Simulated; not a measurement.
# MgAlSb5, a composed functional: a self-consistent calculation at fixed positions

Program: an electronic-structure code (development build), plane waves with its own PAW datasets. The cell is a known structure type with other elements put in, at an estimated volume, with no exact symmetry. It was generated, and needn't be a real material.

## Input

Lengths are in Å, energies in eV and positions fractional. Keys for the starting density, mixing and convergence are left out.

```yaml
crystal:
  lattice:
    - [0.09739052, -0.00592221, 4.51282495]
    - [4.76733322, -3.97978553, 2.36142158]
    - [4.47892667, 3.75304808, -2.16163795]
  atoms:
    - { symbol: Mg, position: [0.982514, 0.033726, 0.960513] }
    - { symbol: Al, position: [0.977896, 0.512131, 0.511432] }
    - { symbol: Sb, position: [0.050146, 0.718347, 0.748887] }
    - { symbol: Sb, position: [0.973899, 0.257972, 0.241855] }
    - { symbol: Sb, position: [0.443881, 0.495431, 0.460834] }
    - { symbol: Sb, position: [0.749923, 0.787431, 0.252672] }
    - { symbol: Sb, position: [0.166837, 0.229603, 0.753571] }
kpoints:
  mp_grid: { grid: [5, 3, 3], shift: [0.5, 0.0, 0.0] }
magnetization:
  spin_polarized: false
scf:
  occupations: { method: gaussian, width: 0.0194 }
  lower_state_search: "off"
hamiltonian:
  pseudopotentials: { kind: paw }
  xc:
    exchange: { pbe: { weight: 1.0, kappa: 1.04, mu: 0.1802 } }
    correlation: { pbe: { weight: 1.0, beta: 0.0743 } }
basis:
  ecutwfc: 420
```

## Result

- Free energy: -34684.8523 eV per cell, -4954.9789 eV per atom (its zero depends on the PAW datasets)
- Energy extrapolated to zero smearing: -34684.8520 eV per cell
- Valence electrons: 88
- k-points at the start of the run: 23
- Spin: not polarised

Electrons near each atom are the smooth valence density's integral over a sphere (radii in Å: Mg 1.40, Al 1.40, Sb 1.40). The spheres may overlap, only waves up to 11 Å⁻¹ are summed, and the values aren't ionic charges.

| Atom | Electrons |
|---|---|
| Mg 1 | 9.62 |
| Al 2 | 4.83 |
| Sb 3 | 13.49 |
| Sb 4 | 13.30 |
| Sb 5 | 13.53 |
| Sb 6 | 13.43 |
| Sb 7 | 13.57 |

Long-wave Fourier components of the smooth valence density, as its integral over the cell times exp(-iG·r), in electrons:

| h k l | d, Å | Re | Im |
|---|---|---|---|
| 0 1 0 | 6.071 | -4.73 | -2.59 |
| 0 0 1 | 5.784 | -5.10 | -0.72 |
| 0 1 1 | 4.616 | 20.9 | -0.88 |
| 1 1 0 | 4.123 | -0.11 | -0.98 |
| 1 0 -1 | 3.985 | -7.40 | -5.55 |
| 1 1 -1 | 3.896 | 10.4 | -6.73 |
| 1 0 0 | 3.892 | 25.1 | -2.82 |
| 0 1 -1 | 3.860 | 18.8 | -4.15 |
| 1 2 0 | 3.072 | -29.2 | -8.84 |
| 0 2 0 | 3.035 | -17.7 | -3.37 |
| 1 1 1 | 2.994 | -9.55 | -3.34 |
| 1 -1 -1 | 2.958 | -15.9 | 3.38 |
| 0 2 1 | 2.908 | 7.83 | -3.80 |
| 0 0 2 | 2.892 | -20.2 | 6.98 |

This state isn't known to be the ground state.
